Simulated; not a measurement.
# Ta2S4, PBE: a self-consistent calculation at fixed positions

Program: an electronic-structure code (development build), plane waves with its own PAW datasets. The cell matches entry 9007815 of the Crystallography Open Database, at 1.014 times its volume per atom.

## Input

Lengths are in Å, energies in eV and positions fractional. Keys for the starting density, mixing and convergence are left out.

```yaml
crystal:
  lattice:
    - [3.32934688, 0.0, 0.0]
    - [-1.66467344, 2.8833008, 0.0]
    - [0.0, 0.0, 12.15302028]
  atoms:
    - { symbol: Ta, position: [0.0, 0.0, 0.25] }
    - { symbol: Ta, position: [0.0, 0.0, 0.75] }
    - { symbol: S, position: [0.33333, 0.66667, 0.1212] }
    - { symbol: S, position: [0.66666, 0.33333, 0.6212] }
    - { symbol: S, position: [0.33333, 0.66667, 0.3788] }
    - { symbol: S, position: [0.66667, 0.33334, 0.8788] }
kpoints:
  mp_grid: { grid: [6, 6, 2], shift: [0.0, 0.0, 0.0] }
magnetization:
  spin_polarized: false
scf:
  occupations: { method: fermi_dirac, width: 0.0915 }
  lower_state_search: "off"
hamiltonian:
  pseudopotentials: { kind: paw }
  xc: pbe
basis:
  ecutwfc: 420
```

## Result

- Free energy: -23479.1172 eV per cell, -3913.1862 eV per atom (its zero depends on the PAW datasets)
- Energy extrapolated to zero smearing: -23479.0523 eV per cell
- Valence electrons: 50
- k-points at the start of the run: 14
- Spin: not polarised

Electrons near each atom are the smooth valence density's integral over a sphere (radii in Å: Ta 1.40, S 1.32). The spheres may overlap, only waves up to 11 Å⁻¹ are summed, and the values aren't ionic charges.

| Atom | Electrons |
|---|---|
| Ta 1 | 11.31 |
| Ta 2 | 11.31 |
| S 3 | 5.46 |
| S 4 | 5.46 |
| S 5 | 5.46 |
| S 6 | 5.46 |

Long-wave Fourier components of the smooth valence density, as its integral over the cell times exp(-iG·r), in electrons:

| h k l | d, Å | Re | Im |
|---|---|---|---|
| 0 0 2 | 6.077 | -20.4 | 0.00 |
| 0 0 4 | 3.038 | 2.59 | 0.00 |
| 0 1 0 | 2.883 | 7.54 | 0.00 |
| 1 0 0 | 2.883 | 7.54 | 0.00 |
| 1 -1 0 | 2.883 | 7.54 | 0.00 |
| 0 1 1 | 2.805 | 5.61 | 0.00 |
| 0 1 -1 | 2.805 | -5.61 | 0.00 |
| 1 0 1 | 2.805 | -5.61 | 0.00 |
| 1 0 -1 | 2.805 | 5.61 | 0.00 |
| 1 -1 1 | 2.805 | 5.61 | 0.00 |
| 1 -1 -1 | 2.805 | -5.61 | 0.00 |
| 0 1 2 | 2.605 | -11.0 | 0.00 |
| 0 1 -2 | 2.605 | -11.0 | 0.00 |
| 1 0 2 | 2.605 | -11.0 | 0.00 |

This state isn't known to be the ground state.
